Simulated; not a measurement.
# BaS2Cu2, r2SCANh: a self-consistent calculation at fixed positions

Program: an electronic-structure code (development build), plane waves with its own PAW datasets. The cell is a known structure type with other elements put in, then strained and with its atoms displaced. It was generated, and needn't be a real material.

## Input

Lengths are in Å, energies in eV and positions fractional. Keys for the starting density, mixing and convergence are left out.

```yaml
crystal:
  lattice:
    - [0.015214, 4.010082, 0.009339]
    - [4.068558, 0.015214, -0.019253]
    - [2.073304, 1.997408, -6.520215]
  atoms:
    - { symbol: Ba, position: [0.006812, 0.992662, 0.028586], spin: 0.0 }
    - { symbol: S, position: [0.354792, 0.380703, 0.258773], spin: 0.0 }
    - { symbol: S, position: [0.68335, 0.671168, 0.715768], spin: 0.0 }
    - { symbol: Cu, position: [0.760541, 0.248115, 0.492278], spin: 1.0 }
    - { symbol: Cu, position: [0.251532, 0.761198, 0.503793], spin: 1.0 }
kpoints:
  mp_grid: { grid: [3, 3, 2], shift: [0, 0, 0] }
magnetization:
  spin_polarized: true
scf:
  occupations: { method: fermi_dirac }
hamiltonian:
  pseudopotentials: { kind: paw }
  xc: r2scanh
basis:
  ecutwfc: 500
```

## Result

The hybrid ran on the mesh above. Its free energy and density were then corrected to a 5×5×3 mesh, by adding the change that an r2SCAN run showed between the two meshes.

- Free energy: -21042.0235 eV per cell, -4208.4047 eV per atom (its zero depends on the PAW datasets)
- Valence electrons: 60
- k-points at the start of the run: 10
- Spin: collinear, with every site's spin moment under 0.01 μB

Electrons near each atom are the smooth valence density's integral over a sphere (radii in Å: Ba 1.40, S 1.32, Cu 1.40). The spheres may overlap, only waves up to 11 Å⁻¹ are summed, and the values aren't ionic charges.

| Atom | Electrons |
|---|---|
| Ba 1 | 7.32 |
| S 2 | 5.41 |
| S 3 | 5.38 |
| Cu 4 | 18.39 |
| Cu 5 | 18.40 |

Long-wave Fourier components of the smooth valence density, as its integral over the cell times exp(-iG·r), in electrons:

| h k l | d, Å | Re | Im |
|---|---|---|---|
| 0 0 1 | 6.515 | -29.5 | -1.89 |
| 0 1 1 | 3.894 | -2.87 | -0.17 |
| 0 1 0 | 3.873 | 1.70 | 0.95 |
| 1 0 0 | 3.838 | 1.99 | 0.21 |
| 1 0 1 | 3.828 | -0.84 | -0.85 |
| 0 0 2 | 3.257 | 28.0 | -1.61 |
| 0 1 2 | 2.983 | 10.7 | -1.04 |
| 0 1 -1 | 2.955 | 7.35 | -0.33 |
| 1 0 -1 | 2.953 | 5.99 | -0.39 |
| 1 0 2 | 2.939 | 5.35 | -1.09 |
| 1 1 1 | 2.867 | -20.8 | 0.05 |
| 1 -1 0 | 2.845 | -20.6 | 0.20 |
| 1 1 2 | 2.627 | 30.2 | -2.12 |
| 1 1 0 | 2.621 | 28.5 | -1.41 |

This state isn't known to be the ground state.
